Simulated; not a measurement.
# Ni2Te2, r2SCAN +U: a self-consistent calculation at fixed positions

Program: an electronic-structure code (development build), plane waves with its own PAW datasets. The cell is a known structure type with other elements put in, at an estimated volume. It was generated, and needn't be a real material.

## Input

Lengths are in Å, energies in eV and positions fractional. Keys for the starting density, mixing and convergence are left out.

```yaml
crystal:
  lattice:
    - [5.60808481, 2.8040424, 2.8040424]
    - [2.8040424, 5.60808481, 2.8040424]
    - [2.8040424, 2.8040424, 5.60808481]
  atoms:
    - { symbol: Ni, position: [0.0, 0.0, 0.0], spin: 2.0 }
    - { symbol: Ni, position: [0.5, 0.5, 0.5], spin: -2.0 }
    - { symbol: Te, position: [0.25, 0.25, 0.25] }
    - { symbol: Te, position: [0.75, 0.75, 0.75] }
kpoints:
  mp_grid: { grid: [5, 5, 5], shift: [0.5, 0.5, 0.5] }
magnetization:
  spin_polarized: true
scf:
  occupations: { method: fermi_dirac }
hamiltonian:
  pseudopotentials: { kind: paw }
  xc: r2scan
  hubbard:
    projectors: all-electron-ortho-atomic
    sites: [{ species: Ni, l: d, u_eff: 4.48 }]
basis:
  ecutwfc: 500
```

## Result

- Free energy: -25677.8234 eV per cell, -6419.4559 eV per atom (its zero depends on the PAW datasets)
- Energy extrapolated to zero smearing: -25677.8126 eV per cell
- Valence electrons: 68
- k-points at the start of the run: 19
- Spin: collinear
- Total spin moment of the cell: about 0.0 μB

Electrons near each atom are the smooth valence density's integral over a sphere (radii in Å: Ni 1.38, Te 1.40). The spheres may overlap, only waves up to 11 Å⁻¹ are summed, and the values aren't ionic charges. The spin moments are the program's own, from other spheres that don't overlap.

| Atom | Electrons | Spin moment, μB |
|---|---|---|
| Ni 1 | 17.05 | 1.43 |
| Ni 2 | 17.05 | -1.43 |
| Te 3 | 14.23 | 0.00 |
| Te 4 | 14.23 | 0.00 |

Long-wave Fourier components of the smooth valence density, as the integral over the cell of the density times exp(-iG·r), in electrons:

| h k l | d, Å | Re | Im |
|---|---|---|---|
| 0 1 1 | 3.238 | 7.85 | 0.00 |
| 1 0 1 | 3.238 | 7.85 | 0.00 |
| 1 1 0 | 3.238 | 7.85 | 0.00 |
| 2 2 2 | 3.238 | 7.86 | 0.00 |
| 1 1 2 | 2.804 | 43.7 | 0.00 |
| 1 2 1 | 2.804 | 43.7 | 0.00 |
| 2 1 1 | 2.804 | 43.7 | 0.00 |
| 0 1 -1 | 1.983 | 32.6 | 0.00 |
| 1 0 -1 | 1.983 | 32.6 | 0.00 |
| 1 -1 0 | 1.983 | 32.6 | 0.00 |
| 2 3 3 | 1.983 | 32.6 | 0.00 |
| 3 2 3 | 1.983 | 32.6 | 0.00 |
| 3 3 2 | 1.983 | 32.6 | 0.00 |
| 0 0 2 | 1.691 | 8.72 | 0.00 |

This state isn't known to be the ground state.
